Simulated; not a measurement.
# SnMn3N, a composed functional: a self-consistent calculation at fixed positions

Program: an electronic-structure code (development build), plane waves with its own PAW datasets. The cell is disordered. It was generated, and needn't be a real material.

## Input

Lengths are in Å, energies in eV and positions fractional. Keys for the starting density, mixing and convergence are left out.

```yaml
crystal:
  lattice:
    - [3.594191, 0.401568, 0.344538]
    - [0.302614, 4.854476, -0.024526]
    - [-0.37217, 0.184666, 3.960697]
  atoms:
    - { symbol: Sn, position: [0.906652, 0.865475, 0.994992] }
    - { symbol: Mn, position: [0.942321, 0.415149, 0.342413] }
    - { symbol: Mn, position: [0.470542, 0.516542, 0.815613] }
    - { symbol: Mn, position: [0.517311, 0.059704, 0.49141] }
    - { symbol: "N", position: [0.311546, 0.133857, 0.99013] }
kpoints:
  mp_grid: { grid: [5, 4, 5], shift: [0.5, 0.0, 0.0] }
magnetization:
  spin_polarized: false
scf:
  occupations: { method: fermi_dirac }
  lower_state_search: "off"
hamiltonian:
  pseudopotentials: { kind: paw }
  xc: { exchange: { rpbe: 0.58, rpw86: 0.42 }, correlation: lyp }
basis:
  ecutwfc: 420
```

## Result

- Free energy: -18165.2049 eV per cell, -3633.0410 eV per atom (its zero depends on the PAW datasets)
- Energy extrapolated to zero smearing: -18165.0552 eV per cell
- Valence electrons: 64
- k-points at the start of the run: 51
- Spin: not polarised

Electrons near each atom are the smooth valence density's integral over a sphere (radii in Å: Sn 1.40, Mn 1.40, N 1.02). The spheres may overlap, only waves up to 11 Å⁻¹ are summed, and the values aren't ionic charges.

| Atom | Electrons |
|---|---|
| Sn 1 | 12.69 |
| Mn 2 | 14.50 |
| Mn 3 | 14.59 |
| Mn 4 | 14.79 |
| N 5 | 4.85 |

Long-wave Fourier components of the smooth valence density, as its integral over the cell times exp(-iG·r), in electrons:

| h k l | d, Å | Re | Im |
|---|---|---|---|
| 0 1 0 | 4.789 | -1.78 | -4.84 |
| 0 0 1 | 3.980 | 0.11 | 0.89 |
| 1 0 0 | 3.579 | -5.62 | 4.95 |
| 1 1 0 | 3.136 | -7.61 | 4.77 |
| 0 1 1 | 3.115 | -7.03 | 8.82 |
| 0 1 -1 | 3.010 | 4.37 | 13.0 |
| 1 0 1 | 2.663 | 10.4 | -18.0 |
| 1 0 -1 | 2.660 | 1.20 | 13.0 |
| 1 -1 0 | 2.657 | -1.11 | -2.78 |
| 1 1 1 | 2.492 | 6.54 | 19.1 |
| 1 1 -1 | 2.436 | 19.3 | -7.63 |
| 0 2 0 | 2.394 | 18.3 | 3.63 |
| 1 -1 -1 | 2.229 | 23.5 | -16.3 |
| 1 -1 1 | 2.191 | 21.3 | 13.2 |

This state isn't known to be the ground state.
